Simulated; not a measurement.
# Y2C2Sb2, PBEsol: a self-consistent calculation at fixed positions

Program: an electronic-structure code (development build), plane waves with its own PAW datasets. The cell is a known structure type with other elements put in, at an estimated volume. It was generated, and needn't be a real material.

## Input

Lengths are in Å, energies in eV and positions fractional. Keys for the starting density, mixing and convergence are left out.

```yaml
crystal:
  lattice:
    - [0.0, 3.588828, 0.0]
    - [3.329831, -1.794414, 0.0]
    - [0.502482, 0.0, -9.652445]
  atoms:
    - { symbol: "Y", position: [0.147, 0.294, 0.864] }
    - { symbol: "Y", position: [0.853, 0.706, 0.136] }
    - { symbol: C, position: [0.42366, 0.84732, 0.9694] }
    - { symbol: C, position: [0.57634, 0.15268, 0.0306] }
    - { symbol: Sb, position: [0.1707, 0.3414, 0.3324] }
    - { symbol: Sb, position: [0.8293, 0.6586, 0.6676] }
kpoints:
  mp_grid: { grid: [6, 5, 2], shift: [0.0, 0.5, 0.0] }
magnetization:
  spin_polarized: false
scf:
  occupations: { method: methfessel_paxton, width: 0.107 }
  lower_state_search: "off"
hamiltonian:
  pseudopotentials: { kind: paw }
  xc: pbesol
total_charge: -2
basis:
  ecutwfc: 420
```

## Result

- Free energy: -20875.6854 eV per cell, -3479.2809 eV per atom (its zero depends on the PAW datasets)
- Energy extrapolated to zero smearing: -20875.6846 eV per cell
- Valence electrons: 62
- k-points at the start of the run: 32
- Spin: not polarised

Electrons near each atom are the smooth valence density's integral over a sphere (radii in Å: Y 1.40, C 1.06, Sb 1.40). The spheres may overlap, only waves up to 11 Å⁻¹ are summed, and the values aren't ionic charges.

| Atom | Electrons |
|---|---|
| Y 1 | 9.59 |
| Y 2 | 9.59 |
| C 3 | 4.74 |
| C 4 | 4.74 |
| Sb 5 | 13.42 |
| Sb 6 | 13.42 |

Long-wave Fourier components of the smooth valence density, as its integral over the cell times exp(-iG·r), in electrons:

| h k l | d, Å | Re | Im |
|---|---|---|---|
| 0 0 1 | 9.652 | 6.73 | 0.00 |
| 0 0 2 | 4.826 | -8.33 | 0.00 |
| 0 1 0 | 3.325 | -10.9 | 0.00 |
| 0 0 3 | 3.217 | 13.4 | 0.00 |
| 0 1 1 | 3.196 | -0.52 | 0.00 |
| 1 0 0 | 3.158 | 11.2 | 0.00 |
| 1 -1 0 | 3.158 | 11.2 | 0.00 |
| 0 1 -1 | 3.095 | 11.7 | 0.00 |
| 1 0 1 | 3.024 | -11.0 | 0.00 |
| 1 -1 -1 | 3.024 | -11.0 | 0.00 |
| 1 0 -1 | 2.980 | 2.51 | 0.00 |
| 1 -1 1 | 2.980 | 2.51 | 0.00 |
| 0 1 2 | 2.807 | 27.2 | 0.00 |
| 0 1 -2 | 2.674 | -11.9 | 0.00 |

This state isn't known to be the ground state.
